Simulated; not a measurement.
# V2Rb2Br6, PBE: a self-consistent calculation at fixed positions

Program: an electronic-structure code (development build), plane waves with its own PAW datasets. The cell is strained, with displaced atoms. It was generated, and needn't be a real material.

## Input

Lengths are in Å, energies in eV and positions fractional. Keys for the starting density, mixing and convergence are left out.

```yaml
crystal:
  lattice:
    - [7.480274, 0.052579, -0.032617]
    - [-3.694603, 6.376363, -0.053218]
    - [-0.027651, -0.068058, 6.364479]
  atoms:
    - { symbol: V, position: [0.99816, 0.009537, 0.996212] }
    - { symbol: V, position: [0.994849, 0.999709, 0.505461] }
    - { symbol: Rb, position: [0.340798, 0.665004, 0.747869] }
    - { symbol: Rb, position: [0.676697, 0.329149, 0.246346] }
    - { symbol: Br, position: [0.165965, 0.330209, 0.260373] }
    - { symbol: Br, position: [0.850619, 0.17726, 0.760175] }
    - { symbol: Br, position: [0.660495, 0.845842, 0.231149] }
    - { symbol: Br, position: [0.819518, 0.672169, 0.732035] }
    - { symbol: Br, position: [0.195139, 0.85429, 0.252612] }
    - { symbol: Br, position: [0.322939, 0.161407, 0.75862] }
kpoints:
  mp_grid: { grid: [3, 3, 3], shift: [0.0, 0.5, 0.5] }
magnetization:
  spin_polarized: false
scf:
  occupations: { method: fermi_dirac }
  lower_state_search: "off"
hamiltonian:
  pseudopotentials: { kind: paw }
  xc: pbe
basis:
  ecutwfc: 420
```

## Result

- Free energy: -29068.4646 eV per cell, -2906.8465 eV per atom (its zero depends on the PAW datasets)
- Energy extrapolated to zero smearing: -29068.1679 eV per cell
- Valence electrons: 86
- k-points at the start of the run: 14
- Spin: not polarised

Electrons near each atom are the smooth valence density's integral over a sphere (radii in Å: V 1.40, Rb 1.40, Br 1.40). The spheres may overlap, only waves up to 11 Å⁻¹ are summed, and the values aren't ionic charges.

| Atom | Electrons |
|---|---|
| V 1 | 11.91 |
| V 2 | 11.88 |
| Rb 3 | 7.43 |
| Rb 4 | 7.43 |
| Br 5 | 6.12 |
| Br 6 | 6.14 |
| Br 7 | 6.10 |
| Br 8 | 6.12 |
| Br 9 | 6.08 |
| Br 10 | 6.12 |

Long-wave Fourier components of the smooth valence density, as its integral over the cell times exp(-iG·r), in electrons:

| h k l | d, Å | Re | Im |
|---|---|---|---|
| 1 0 0 | 6.498 | 21.1 | 0.04 |
| 1 -1 0 | 6.419 | 21.6 | 2.72 |
| 0 1 0 | 6.401 | 22.8 | -1.49 |
| 0 0 1 | 6.363 | 0.32 | 0.64 |
| 1 0 -1 | 4.588 | -2.72 | -0.94 |
| 0 1 -1 | 4.562 | 3.80 | -0.63 |
| 1 -1 1 | 4.527 | -2.64 | 3.89 |
| 1 -1 -1 | 4.511 | 2.07 | -1.78 |
| 1 0 1 | 4.505 | 1.39 | 1.58 |
| 0 1 1 | 4.465 | -1.95 | -1.62 |
| 2 -1 0 | 3.740 | 21.4 | 1.33 |
| 1 1 0 | 3.729 | 21.2 | -2.95 |
| 1 -2 0 | 3.684 | 21.1 | 0.44 |
| 1 1 -1 | 3.250 | 0.09 | -1.37 |

This state isn't known to be the ground state.
